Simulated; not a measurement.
# O2Pa2Br6, a composed functional: a self-consistent calculation at fixed positions

Program: an electronic-structure code (development build), plane waves with its own PAW datasets. The cell is strained, with displaced atoms. It was generated, and needn't be a real material.

## Input

Lengths are in Å, energies in eV and positions fractional. Keys for the starting density, mixing and convergence are left out.

```yaml
crystal:
  lattice:
    - [0.062802, 3.968837, -0.039842]
    - [8.424825, -1.84724, 0.108812]
    - [3.657751, 0.148782, -8.372091]
  atoms:
    - { symbol: O, position: [0.739813, 0.461198, 0.577927] }
    - { symbol: O, position: [0.24934, 0.535329, 0.424211] }
    - { symbol: Pa, position: [0.211366, 0.396024, 0.681572] }
    - { symbol: Pa, position: [0.802236, 0.607656, 0.313136] }
    - { symbol: Br, position: [0.338231, 0.656794, 0.753648] }
    - { symbol: Br, position: [0.67708, 0.342335, 0.253379] }
    - { symbol: Br, position: [0.628272, 0.23626, 0.935595] }
    - { symbol: Br, position: [0.36959, 0.769994, 0.063645] }
    - { symbol: Br, position: [0.05545, 0.098645, 0.647911] }
    - { symbol: Br, position: [0.940555, 0.899408, 0.352712] }
kpoints:
  mp_grid: { grid: [5, 3, 2], shift: [0.5, 0.5, 0.5] }
magnetization:
  spin_polarized: false
scf:
  occupations: { method: fermi_dirac }
  lower_state_search: "off"
hamiltonian:
  pseudopotentials: { kind: paw }
  xc: { exchange: { b88: 0.63, slater: 0.37 }, correlation: lyp }
basis:
  ecutwfc: 420
```

## Result

- Free energy: -44563.6448 eV per cell, -4456.3645 eV per atom (its zero depends on the PAW datasets)
- Energy extrapolated to zero smearing: -44563.6447 eV per cell
- Valence electrons: 80
- k-points at the start of the run: 15
- Spin: not polarised

Electrons near each atom are the smooth valence density's integral over a sphere (radii in Å: O 0.95, Pa 1.40, Br 1.40). The spheres may overlap, only waves up to 11 Å⁻¹ are summed, and the values aren't ionic charges.

| Atom | Electrons |
|---|---|
| O 1 | 5.81 |
| O 2 | 5.81 |
| Pa 3 | 9.92 |
| Pa 4 | 9.89 |
| Br 5 | 6.16 |
| Br 6 | 6.17 |
| Br 7 | 6.08 |
| Br 8 | 6.08 |
| Br 9 | 6.09 |
| Br 10 | 6.10 |

Long-wave Fourier components of the smooth valence density, as its integral over the cell times exp(-iG·r), in electrons:

| h k l | d, Å | Re | Im |
|---|---|---|---|
| 0 0 1 | 8.409 | -15.2 | 0.00 |
| 0 1 0 | 7.783 | -23.6 | 0.08 |
| 0 1 1 | 7.308 | 25.2 | 0.22 |
| 0 1 -1 | 4.846 | -0.21 | 0.44 |
| 0 1 2 | 4.507 | -1.46 | -0.34 |
| 0 2 1 | 4.214 | -18.5 | 0.11 |
| 0 0 2 | 4.204 | -9.28 | 0.02 |
| 0 2 0 | 3.892 | 3.66 | 0.44 |
| 1 0 0 | 3.863 | 1.52 | 0.07 |
| 1 -1 0 | 3.825 | 0.48 | -0.14 |
| 1 0 1 | 3.678 | 2.78 | -0.95 |
| 0 2 2 | 3.654 | 6.73 | 0.11 |
| 1 -1 -1 | 3.585 | 2.45 | -0.90 |
| 1 -1 1 | 3.386 | -20.3 | 0.60 |

This state isn't known to be the ground state.
